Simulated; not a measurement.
# Na4Cu2Br8, PBE: a self-consistent calculation at fixed positions

Program: an electronic-structure code (development build), plane waves with its own PAW datasets. The cell is a known structure type with other elements put in, then strained and with its atoms displaced. It was generated, and needn't be a real material.

## Input

Lengths are in Å, energies in eV and positions fractional. Keys for the starting density, mixing and convergence are left out.

```yaml
crystal:
  lattice:
    - [-0.006215, 6.892959, -0.000225]
    - [7.741247, -3.453453, 0.00234]
    - [-0.00199, 0.000225, -6.901712]
  atoms:
    - { symbol: Na, position: [0.392652, 0.759275, 0.063288] }
    - { symbol: Na, position: [0.091179, 0.218181, 0.511806] }
    - { symbol: Na, position: [0.629117, 0.223253, 0.998759] }
    - { symbol: Na, position: [0.90005, 0.742727, 0.478186] }
    - { symbol: Cu, position: [0.03359, 0.037815, 0.98677] }
    - { symbol: Cu, position: [0.478037, 0.987603, 0.471009] }
    - { symbol: Br, position: [0.216586, 0.986647, 0.810893] }
    - { symbol: Br, position: [0.235379, 0.9841, 0.307523] }
    - { symbol: Br, position: [0.810013, 0.028192, 0.259856] }
    - { symbol: Br, position: [0.699687, 0.985354, 0.729817] }
    - { symbol: Br, position: [0.152647, 0.316336, 0.018518] }
    - { symbol: Br, position: [0.344891, 0.716121, 0.533055] }
    - { symbol: Br, position: [0.861988, 0.689976, 0.98585] }
    - { symbol: Br, position: [0.601744, 0.276137, 0.487312] }
kpoints:
  mp_grid: { grid: [3, 3, 3], shift: [0.5, 0.5, 0.5] }
magnetization:
  spin_polarized: false
scf:
  occupations: { method: fermi_dirac }
  lower_state_search: "off"
hamiltonian:
  pseudopotentials: { kind: paw }
  xc: pbe
basis:
  ecutwfc: 420
```

## Result

- Free energy: -41468.7676 eV per cell, -2962.0548 eV per atom (its zero depends on the PAW datasets)
- Energy extrapolated to zero smearing: -41468.6619 eV per cell
- Valence electrons: 130
- k-points at the start of the run: 14
- Spin: not polarised

Electrons near each atom are the smooth valence density's integral over a sphere (radii in Å: Na 1.40, Cu 1.40, Br 1.40). The spheres may overlap, only waves up to 11 Å⁻¹ are summed, and the values aren't ionic charges.

| Atom | Electrons |
|---|---|
| Na 1 | 8.12 |
| Na 2 | 8.22 |
| Na 3 | 8.16 |
| Na 4 | 8.19 |
| Cu 5 | 19.37 |
| Cu 6 | 19.54 |
| Br 7 | 6.72 |
| Br 8 | 6.57 |
| Br 9 | 6.25 |
| Br 10 | 6.19 |
| Br 11 | 6.25 |
| Br 12 | 6.28 |
| Br 13 | 6.07 |
| Br 14 | 6.20 |

Long-wave Fourier components of the smooth valence density, as its integral over the cell times exp(-iG·r), in electrons:

| h k l | d, Å | Re | Im |
|---|---|---|---|
| 0 1 0 | 7.738 | 56.1 | -1.94 |
| 0 0 1 | 6.902 | -1.09 | -4.82 |
| 1 -1 0 | 6.301 | -2.32 | -1.45 |
| 1 0 0 | 6.292 | 2.55 | -7.10 |
| 0 1 -1 | 5.152 | -4.23 | -3.91 |
| 0 1 1 | 5.149 | -1.22 | -7.43 |
| 1 -1 1 | 4.654 | 23.9 | 7.12 |
| 1 -1 -1 | 4.653 | 22.8 | -1.14 |
| 1 0 -1 | 4.650 | 23.3 | -3.66 |
| 1 0 1 | 4.649 | 21.3 | 2.62 |
| 1 -2 0 | 4.134 | -4.48 | 6.41 |
| 1 1 0 | 4.127 | 1.63 | -10.5 |
| 0 2 0 | 3.869 | 4.48 | -9.22 |
| 1 -2 1 | 3.547 | 33.9 | 1.36 |

This state isn't known to be the ground state.
